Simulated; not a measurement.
# Rh3Zr, a composed functional: a self-consistent calculation at fixed positions

Program: an electronic-structure code (development build), plane waves with its own PAW datasets. The cell is a known structure type with other elements put in, then strained and with its atoms displaced. It was generated, and needn't be a real material.

## Input

Lengths are in Å, energies in eV and positions fractional. Keys for the starting density, mixing and convergence are left out.

```yaml
crystal:
  lattice:
    - [3.803065, 0.028425, 0.060098]
    - [0.028425, 3.711051, -0.00023]
    - [0.060098, -0.00023, 3.66119]
  atoms:
    - { symbol: Rh, position: [0.071917, 0.515259, 0.481653] }
    - { symbol: Rh, position: [0.551619, 0.022599, 0.518057] }
    - { symbol: Rh, position: [0.492183, 0.53, 0.944056] }
    - { symbol: Zr, position: [0.991508, 0.013102, 0.994242] }
kpoints:
  mp_grid: { grid: [3, 3, 4], shift: [0, 0, 0] }
magnetization:
  spin_polarized: false
scf:
  occupations: { method: fermi_dirac }
hamiltonian:
  pseudopotentials: { kind: paw }
  xc:
    exchange: pbe
    correlation: pbe
    exx: { coeff: 0.384, omega: 0.27 }
basis:
  ecutwfc: 420
```

## Result

The hybrid ran on the mesh above. Its free energy and density were then corrected to a 5×5×5 mesh, by adding the change that a PBE run showed between the two meshes.

- Free energy: -23406.1432 eV per cell, -5851.5358 eV per atom (its zero depends on the PAW datasets)
- Valence electrons: 63
- k-points at the start of the run: 19
- Spin: not polarised

Electrons near each atom are the smooth valence density's integral over a sphere (radii in Å: Rh 1.40, Zr 1.40). The spheres may overlap, only waves up to 11 Å⁻¹ are summed, and the values aren't ionic charges.

| Atom | Electrons |
|---|---|
| Rh 1 | 17.02 |
| Rh 2 | 17.06 |
| Rh 3 | 17.08 |
| Zr 4 | 10.71 |

Long-wave Fourier components of the smooth valence density, as its integral over the cell times exp(-iG·r), in electrons:

| h k l | d, Å | Re | Im |
|---|---|---|---|
| 1 0 0 | 3.801 | -5.74 | -1.68 |
| 0 1 0 | 3.711 | -4.99 | 1.17 |
| 0 0 1 | 3.660 | -5.75 | 4.50 |
| 1 0 1 | 2.680 | -4.20 | -4.24 |
| 1 1 0 | 2.676 | -2.20 | 7.92 |
| 1 -1 0 | 2.635 | -4.07 | 7.98 |
| 0 1 -1 | 2.606 | -3.41 | 2.54 |
| 0 1 1 | 2.605 | -4.08 | 0.84 |
| 1 0 -1 | 2.595 | -2.81 | 5.94 |
| 1 1 1 | 2.183 | 24.3 | -5.69 |
| 1 -1 1 | 2.162 | 24.1 | 0.81 |
| 1 1 -1 | 2.137 | 22.7 | -10.8 |
| 1 -1 -1 | 2.116 | 24.3 | -4.25 |
| 2 0 0 | 1.901 | 17.5 | -7.64 |

This state isn't known to be the ground state.
